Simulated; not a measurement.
# S4Pr4I4, PBE: a self-consistent calculation at fixed positions

Program: an electronic-structure code (development build), plane waves with its own PAW datasets. The cell is a known structure type with other elements put in, at an estimated volume. It was generated, and needn't be a real material.

## Input

Lengths are in Å, energies in eV and positions fractional. Keys for the starting density, mixing and convergence are left out.

```yaml
crystal:
  lattice:
    - [4.78893084, 0.0, 0.0]
    - [-2.39446491, 4.14734257, 0.0]
    - [-4.78892983, 2.76489572, 19.78339412]
  atoms:
    - { symbol: S, position: [0.3911, 0.6089, 0.08665] }
    - { symbol: S, position: [0.3911, 0.6089, 0.58665] }
    - { symbol: S, position: [0.6089, 0.3911, 0.41335] }
    - { symbol: S, position: [0.6089, 0.3911, 0.91335] }
    - { symbol: Pr, position: [0.5, 0.5, 0.25] }
    - { symbol: Pr, position: [0.5, 0.5, 0.75] }
    - { symbol: I, position: [0.1673, 0.8327, 0.25095] }
    - { symbol: I, position: [0.1673, 0.8327, 0.75095] }
    - { symbol: I, position: [0.8327, 0.1673, 0.24905] }
    - { symbol: I, position: [0.8327, 0.1673, 0.74905] }
    - { symbol: Pr, position: [0.0, 0.0, 0.0] }
    - { symbol: Pr, position: [0.0, 0.0, 0.5] }
kpoints:
  mp_grid: { grid: [5, 5, 1], shift: [0.5, 0.5, 0.5] }
magnetization:
  spin_polarized: true
scf:
  occupations: { method: fermi_dirac, width: 0.0666 }
hamiltonian:
  pseudopotentials: { kind: paw }
  xc: pbe
basis:
  ecutwfc: 420
```

## Result

- Free energy: -61401.7329 eV per cell, -5116.8111 eV per atom (its zero depends on the PAW datasets)
- Energy extrapolated to zero smearing: -61401.5243 eV per cell
- Valence electrons: 144
- k-points at the start of the run: 13 (the crystal's symmetry wasn't imposed)
- Spin: collinear
- Total spin moment of the cell: about 8.0 μB

Electrons near each atom are the smooth valence density's integral over a sphere (radii in Å: S 1.32, Pr 1.40, I 1.40). The spheres may overlap, only waves up to 11 Å⁻¹ are summed, and the values aren't ionic charges. The spin moments are the program's own, from other spheres that don't overlap.

| Atom | Electrons | Spin moment, μB |
|---|---|---|
| S 1 | 5.16 | -0.06 |
| S 2 | 5.16 | -0.06 |
| S 3 | 5.16 | -0.06 |
| S 4 | 5.16 | -0.06 |
| Pr 5 | 10.92 | 1.77 |
| Pr 6 | 10.92 | 1.77 |
| I 7 | 15.60 | -0.04 |
| I 8 | 15.60 | -0.04 |
| I 9 | 15.60 | -0.04 |
| I 10 | 15.60 | -0.04 |
| Pr 11 | 10.19 | 2.27 |
| Pr 12 | 10.19 | 2.27 |

Long-wave Fourier components of the smooth valence density, as its integral over the cell times exp(-iG·r), in electrons:

| h k l | d, Å | Re | Im |
|---|---|---|---|
| 0 0 2 | 9.892 | -53.8 | 0.00 |
| 0 0 4 | 4.946 | 80.6 | 0.00 |
| 0 1 0 | 4.107 | 12.1 | 0.00 |
| 1 0 0 | 4.107 | 12.1 | 0.00 |
| 1 -1 -2 | 4.107 | 12.1 | 0.00 |
| 0 1 2 | 3.994 | 8.86 | 0.00 |
| 1 0 -2 | 3.994 | 8.87 | 0.00 |
| 1 -1 0 | 3.994 | 8.86 | 0.00 |
| 0 1 -2 | 3.620 | -7.34 | 0.00 |
| 1 0 2 | 3.620 | -7.34 | 0.00 |
| 1 -1 -4 | 3.620 | -7.34 | 0.00 |
| 0 1 4 | 3.400 | 35.3 | 0.00 |
| 1 0 -4 | 3.400 | 35.3 | 0.00 |
| 1 -1 2 | 3.400 | 35.3 | 0.00 |

This state isn't known to be the ground state. An open f shell has many self-consistent states, and a run often ends in a higher one.
